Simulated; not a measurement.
# SiAs2Ni2O8, r2SCAN: a self-consistent calculation at fixed positions

Program: an electronic-structure code (development build), plane waves with its own PAW datasets. The cell is a known structure type with other elements put in, at an estimated volume. It was generated, and needn't be a real material.

## Input

Lengths are in Å, energies in eV and positions fractional. Keys for the starting density, mixing and convergence are left out.

```yaml
crystal:
  lattice:
    - [4.777489, 0.0, 0.0]
    - [-2.388744, 4.137431, 0.0]
    - [-2.388744, 1.379144, 7.603405]
  atoms:
    - { symbol: Si, position: [0.0, 0.0, 0.0] }
    - { symbol: As, position: [0.427, 0.573, 0.281] }
    - { symbol: As, position: [0.573, 0.427, 0.719] }
    - { symbol: Ni, position: [0.167, 0.833, 0.501] }
    - { symbol: Ni, position: [0.833, 0.167, 0.499] }
    - { symbol: O, position: [0.355, 0.645, 0.065] }
    - { symbol: O, position: [0.645, 0.355, 0.935] }
    - { symbol: O, position: [0.441, 0.215, 0.339] }
    - { symbol: O, position: [0.785, 0.887, 0.339] }
    - { symbol: O, position: [0.113, 0.559, 0.339] }
    - { symbol: O, position: [0.559, 0.785, 0.661] }
    - { symbol: O, position: [0.215, 0.113, 0.661] }
    - { symbol: O, position: [0.887, 0.441, 0.661] }
kpoints:
  mp_grid: { grid: [5, 5, 3], shift: [0.5, 0.5, 0.5] }
magnetization:
  spin_polarized: false
scf:
  occupations: { method: fermi_dirac }
  lower_state_search: "off"
hamiltonian:
  pseudopotentials: { kind: paw }
  xc: r2scan
basis:
  ecutwfc: 500
```

## Result

- Free energy: -26596.5800 eV per cell, -2045.8908 eV per atom (its zero depends on the PAW datasets)
- Energy extrapolated to zero smearing: -26596.4005 eV per cell
- Valence electrons: 118
- k-points at the start of the run: 38
- Spin: not polarised

Electrons near each atom are the smooth valence density's integral over a sphere (radii in Å: Si 1.40, As 1.40, Ni 1.38, O 0.95). The spheres may overlap, only waves up to 11 Å⁻¹ are summed, and the values aren't ionic charges.

| Atom | Electrons |
|---|---|
| Si 1 | 2.22 |
| As 2 | 17.31 |
| As 3 | 17.31 |
| Ni 4 | 18.09 |
| Ni 5 | 18.09 |
| O 6 | 5.76 |
| O 7 | 5.76 |
| O 8 | 5.86 |
| O 9 | 5.86 |
| O 10 | 5.86 |
| O 11 | 5.86 |
| O 12 | 5.86 |
| O 13 | 5.86 |

Long-wave Fourier components of the smooth valence density, as its integral over the cell times exp(-iG·r), in electrons:

| h k l | d, Å | Re | Im |
|---|---|---|---|
| 0 0 1 | 7.603 | -43.9 | 0.00 |
| 0 1 0 | 4.071 | -9.77 | 0.00 |
| 1 0 0 | 4.071 | -9.77 | 0.00 |
| 1 -1 -1 | 4.071 | -9.77 | 0.00 |
| 0 1 1 | 3.889 | -2.42 | 0.00 |
| 1 0 -1 | 3.889 | -2.42 | 0.00 |
| 1 -1 0 | 3.889 | -2.42 | 0.00 |
| 0 0 2 | 3.802 | 4.24 | 0.00 |
| 0 1 -1 | 3.349 | -27.2 | 0.00 |
| 1 0 1 | 3.349 | -27.2 | 0.00 |
| 1 -1 -2 | 3.349 | -27.2 | 0.00 |
| 0 1 2 | 3.065 | 28.8 | 0.00 |
| 1 -1 1 | 3.065 | 28.8 | 0.00 |
| 1 0 -2 | 3.065 | 28.8 | 0.00 |

This state isn't known to be the ground state.
